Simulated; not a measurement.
# OCa, LC-ωPBE: a self-consistent calculation at fixed positions

Program: an electronic-structure code (development build), plane waves with its own PAW datasets. The system is an isolated atom, molecule or cluster in a periodic box.

## Input

Lengths are in Å, energies in eV and positions fractional. Keys for the starting density, mixing and convergence are left out.

```yaml
crystal:
  lattice:
    - [11.506041, 0.0, 0.0]
    - [0.0, 11.506041, 0.0]
    - [0.0, 0.0, 11.506041]
  atoms:
    - { symbol: O, position: [0.5, 0.5, 0.386834105], spin: 2.0 }
    - { symbol: Ca, position: [0.5, 0.5, 0.613165895], spin: 0.0 }
kpoints:
  mp_grid: { grid: [1, 1, 1], shift: [0, 0, 0] }
magnetization:
  spin_polarized: true
scf:
  occupations: { method: gaussian, width: 0.0422 }
hamiltonian:
  pseudopotentials: { kind: paw }
  xc: lc_wpbe
basis:
  ecutwfc: 420
```

## Result

- Free energy: -2382.2725 eV per cell, -1191.1363 eV per atom (its zero depends on the PAW datasets)
- Valence electrons: 16
- Spin: collinear
- Total spin moment of the cell: about 2.0 μB

Electrons near each atom are the smooth valence density's integral over a sphere (radii in Å: O 0.95, Ca 1.40). The spheres may overlap, only waves up to 11 Å⁻¹ are summed, and the values aren't ionic charges. The spin moments are the program's own, from other spheres that don't overlap.

| Atom | Electrons | Spin moment, μB |
|---|---|---|
| O 1 | 5.30 | 0.95 |
| Ca 2 | 8.16 | 0.07 |

Long-wave Fourier components of the smooth valence density, as its integral over the cell times exp(-iG·r), in electrons:

| h k l | d, Å | Re | Im |
|---|---|---|---|
| 0 0 1 | 11.506 | -11.4 | 1.70 |
| 0 1 0 | 11.506 | -15.4 | 0.00 |
| 1 0 0 | 11.506 | -15.3 | 0.00 |
| 0 1 1 | 8.136 | 11.1 | -1.52 |
| 0 1 -1 | 8.136 | 11.1 | 1.52 |
| 1 0 1 | 8.136 | 11.0 | -1.55 |
| 1 0 -1 | 8.136 | 11.0 | 1.55 |
| 1 1 0 | 8.136 | 14.8 | 0.00 |
| 1 -1 0 | 8.136 | 14.8 | 0.00 |
| 1 1 1 | 6.643 | -10.7 | 1.40 |
| 1 1 -1 | 6.643 | -10.7 | -1.40 |
| 1 -1 1 | 6.643 | -10.7 | 1.40 |
| 1 -1 -1 | 6.643 | -10.7 | -1.40 |
| 0 0 2 | 5.753 | 1.83 | -1.76 |

This state isn't known to be the ground state.
